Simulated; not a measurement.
# SmS2Au, PBE: a self-consistent calculation at fixed positions

Program: an electronic-structure code (development build), plane waves with its own PAW datasets. The cell is a known structure type with other elements put in, then strained and with its atoms displaced. It was generated, and needn't be a real material.

## Input

Lengths are in Å, energies in eV and positions fractional. Keys for the starting density, mixing and convergence are left out.

```yaml
crystal:
  lattice:
    - [1.95447, 3.341874, -0.029333]
    - [-2.015245, 3.376963, 0.037669]
    - [-2.116901, 1.146105, 7.150998]
  atoms:
    - { symbol: Sm, position: [0.506113, 0.999328, 0.502863] }
    - { symbol: S, position: [0.234303, 0.531486, 0.699132] }
    - { symbol: S, position: [0.738551, 0.471465, 0.309814] }
    - { symbol: Au, position: [0.025591, 0.98691, 0.999717] }
kpoints:
  mp_grid: { grid: [5, 6, 3], shift: [0.0, 0.0, 0.0] }
magnetization:
  spin_polarized: false
scf:
  occupations: { method: fermi_dirac }
  lower_state_search: "off"
hamiltonian:
  pseudopotentials: { kind: paw }
  xc: pbe
basis:
  ecutwfc: 420
```

## Result

- Free energy: -23196.6171 eV per cell, -5799.1543 eV per atom (its zero depends on the PAW datasets)
- Energy extrapolated to zero smearing: -23196.2458 eV per cell
- Valence electrons: 47
- k-points at the start of the run: 46
- Spin: not polarised

Electrons near each atom are the smooth valence density's integral over a sphere (radii in Å: Sm 1.40, S 1.32, Au 1.40). The spheres may overlap, only waves up to 11 Å⁻¹ are summed, and the values aren't ionic charges.

| Atom | Electrons |
|---|---|
| Sm 1 | 13.87 |
| S 2 | 5.35 |
| S 3 | 5.37 |
| Au 4 | 17.48 |

Long-wave Fourier components of the smooth valence density, as its integral over the cell times exp(-iG·r), in electrons:

| h k l | d, Å | Re | Im |
|---|---|---|---|
| 0 0 1 | 7.113 | -0.21 | 0.38 |
| 0 0 2 | 3.557 | 18.3 | -0.02 |
| 0 1 1 | 3.416 | 4.27 | 1.18 |
| 1 0 0 | 3.333 | 3.21 | -1.66 |
| 1 1 0 | 3.317 | 4.34 | -0.58 |
| 1 0 -1 | 3.257 | 16.0 | -2.89 |
| 0 1 0 | 3.248 | 15.9 | 1.13 |
| 1 1 1 | 3.206 | 15.7 | -1.73 |
| 0 1 2 | 2.934 | 24.3 | 0.43 |
| 1 1 -1 | 2.840 | 23.4 | -0.61 |
| 1 0 1 | 2.825 | 23.5 | -1.98 |
| 1 0 -2 | 2.691 | 5.45 | -1.31 |
| 1 1 2 | 2.642 | 4.92 | -0.19 |
| 0 1 -1 | 2.641 | 5.00 | 0.71 |

This state isn't known to be the ground state.
